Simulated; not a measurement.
# B2, r2SCAN: a self-consistent calculation at fixed positions

Program: an electronic-structure code (development build), plane waves with its own PAW datasets. The system is an isolated atom, molecule or cluster in a periodic box.

## Input

Lengths are in Å, energies in eV and positions fractional. Keys for the starting density, mixing and convergence are left out.

```yaml
crystal:
  lattice:
    - [11.265089, 0.0, 0.0]
    - [0.0, 9.217066, 0.0]
    - [0.0, 0.0, 14.158788]
  atoms:
    - { symbol: B, position: [0.454742, 0.004974, 0.303007] }
    - { symbol: B, position: [0.480318, 0.928951, 0.455982] }
kpoints:
  mp_grid: { grid: [1, 1, 1], shift: [0.0, 0.0, 0.0] }
magnetization:
  spin_polarized: false
scf:
  occupations: { method: cold, width: 0.0162 }
  lower_state_search: "off"
hamiltonian:
  pseudopotentials: { kind: paw }
  xc: r2scan
basis:
  ecutwfc: 500
```

## Result

- Free energy: -301.7788 eV per cell, -150.8894 eV per atom (its zero depends on the PAW datasets)
- Energy extrapolated to zero smearing: -301.7788 eV per cell
- Valence electrons: 6
- k-points at the start of the run: 1
- Spin: not polarised

Electrons near each atom are the smooth valence density's integral over a sphere (radii in Å: B 1.15). The spheres may overlap, only waves up to 11 Å⁻¹ are summed, and the values aren't ionic charges.

| Atom | Electrons |
|---|---|
| B 1 | 1.96 |
| B 2 | 1.96 |

Long-wave Fourier components of the smooth valence density, as its integral over the cell times exp(-iG·r), in electrons:

| h k l | d, Å | Re | Im |
|---|---|---|---|
| 0 0 1 | 14.159 | -3.58 | -3.38 |
| 1 0 0 | 11.265 | -5.50 | -1.14 |
| 0 1 0 | 9.217 | 5.16 | 1.09 |
| 1 0 1 | 8.815 | 2.50 | 3.58 |
| 1 0 -1 | 8.815 | 4.15 | -2.56 |
| 0 1 1 | 7.724 | -2.89 | -4.17 |
| 0 1 -1 | 7.724 | -3.10 | 1.90 |
| 1 1 0 | 7.134 | -4.65 | -2.03 |
| 1 -1 0 | 7.134 | -4.82 | 0.02 |
| 0 0 2 | 7.079 | 0.14 | 2.45 |
| 1 1 1 | 6.371 | 1.82 | 4.27 |
| 1 1 -1 | 6.371 | 3.52 | -1.27 |
| 1 -1 1 | 6.371 | 2.27 | 2.13 |
| 1 -1 -1 | 6.371 | 3.54 | -3.37 |

This state isn't known to be the ground state.
